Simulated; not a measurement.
# Ge8Li8, PBEsol: a self-consistent calculation at fixed positions

Program: an electronic-structure code (development build), plane waves with its own PAW datasets. The cell is a slab in vacuum. It was generated, and needn't be a real material.

## Input

Lengths are in Å, energies in eV and positions fractional. Keys for the starting density, mixing and convergence are left out.

```yaml
crystal:
  lattice:
    - [7.593399, 0.0, 0.0]
    - [-1.130424, -7.488377, 0.0]
    - [0.0, 0.0, 21.438125]
  atoms:
    - { symbol: Ge, position: [0.849377, 0.305791, 0.53889817] }
    - { symbol: Ge, position: [0.064941, 0.507282, 0.45528766] }
    - { symbol: Ge, position: [0.36791, 0.408892, 0.43473493] }
    - { symbol: Ge, position: [0.298032, 0.071712, 0.39859216] }
    - { symbol: Ge, position: [0.814777, 0.945484, 0.51581743] }
    - { symbol: Ge, position: [0.594751, 0.774624, 0.58625237] }
    - { symbol: Ge, position: [0.306235, 0.888131, 0.6035101] }
    - { symbol: Ge, position: [0.658555, 0.967204, 0.40446878] }
    - { symbol: Li, position: [0.944204, 0.197282, 0.3964899] }
    - { symbol: Li, position: [0.990351, 0.71546, 0.56776155] }
    - { symbol: Li, position: [0.320232, 0.493836, 0.56613739] }
    - { symbol: Li, position: [0.134522, 0.08664, 0.52383479] }
    - { symbol: Li, position: [0.999068, 0.815776, 0.4273193] }
    - { symbol: Li, position: [0.67057, 0.565878, 0.49327093] }
    - { symbol: Li, position: [0.347048, 0.783808, 0.47756483] }
    - { symbol: Li, position: [0.543767, 0.199303, 0.53350911] }
kpoints:
  mp_grid: { grid: [3, 3, 1], shift: [0.5, 0.0, 0.0] }
magnetization:
  spin_polarized: false
scf:
  occupations: { method: fermi_dirac }
  lower_state_search: "off"
hamiltonian:
  pseudopotentials: { kind: paw }
  xc: pbesol
efield:
  axis: 3
  dipole_correction: true
basis:
  ecutwfc: 420
```

## Result

- Free energy: -35649.3869 eV per cell, -2228.0867 eV per atom (its zero depends on the PAW datasets)
- Energy extrapolated to zero smearing: -35649.2802 eV per cell
- Valence electrons: 136
- k-points at the start of the run: 5
- Spin: not polarised

Electrons near each atom are the smooth valence density's integral over a sphere (radii in Å: Ge 1.40, Li 1.40). The spheres may overlap, only waves up to 11 Å⁻¹ are summed, and the values aren't ionic charges.

| Atom | Electrons |
|---|---|
| Ge 1 | 12.69 |
| Ge 2 | 12.81 |
| Ge 3 | 12.72 |
| Ge 4 | 12.60 |
| Ge 5 | 12.94 |
| Ge 6 | 12.83 |
| Ge 7 | 12.70 |
| Ge 8 | 12.59 |
| Li 9 | 2.52 |
| Li 10 | 2.59 |
| Li 11 | 2.45 |
| Li 12 | 2.65 |
| Li 13 | 2.67 |
| Li 14 | 2.63 |
| Li 15 | 2.59 |
| Li 16 | 2.62 |

Long-wave Fourier components of the smooth valence density, as its integral over the cell times exp(-iG·r), in electrons:

| h k l | d, Å | Re | Im |
|---|---|---|---|
| 0 0 1 | 21.438 | -121 | -5.33 |
| 0 0 2 | 10.719 | 81.6 | 8.43 |
| 1 0 0 | 7.508 | -7.39 | -1.11 |
| 0 1 0 | 7.488 | 20.3 | 6.28 |
| 0 0 3 | 7.146 | -33.0 | -8.07 |
| 1 0 1 | 7.086 | -1.57 | -2.93 |
| 1 0 -1 | 7.086 | 8.92 | -0.13 |
| 0 1 1 | 7.069 | -28.7 | -4.91 |
| 0 1 -1 | 7.069 | -0.77 | -3.61 |
| 1 0 2 | 6.150 | 16.6 | 10.2 |
| 1 0 -2 | 6.150 | -5.07 | 6.01 |
| 0 1 2 | 6.139 | 22.8 | -1.56 |
| 0 1 -2 | 6.139 | -20.9 | -0.14 |
| 1 -1 0 | 5.748 | -9.02 | 21.0 |

This state isn't known to be the ground state.
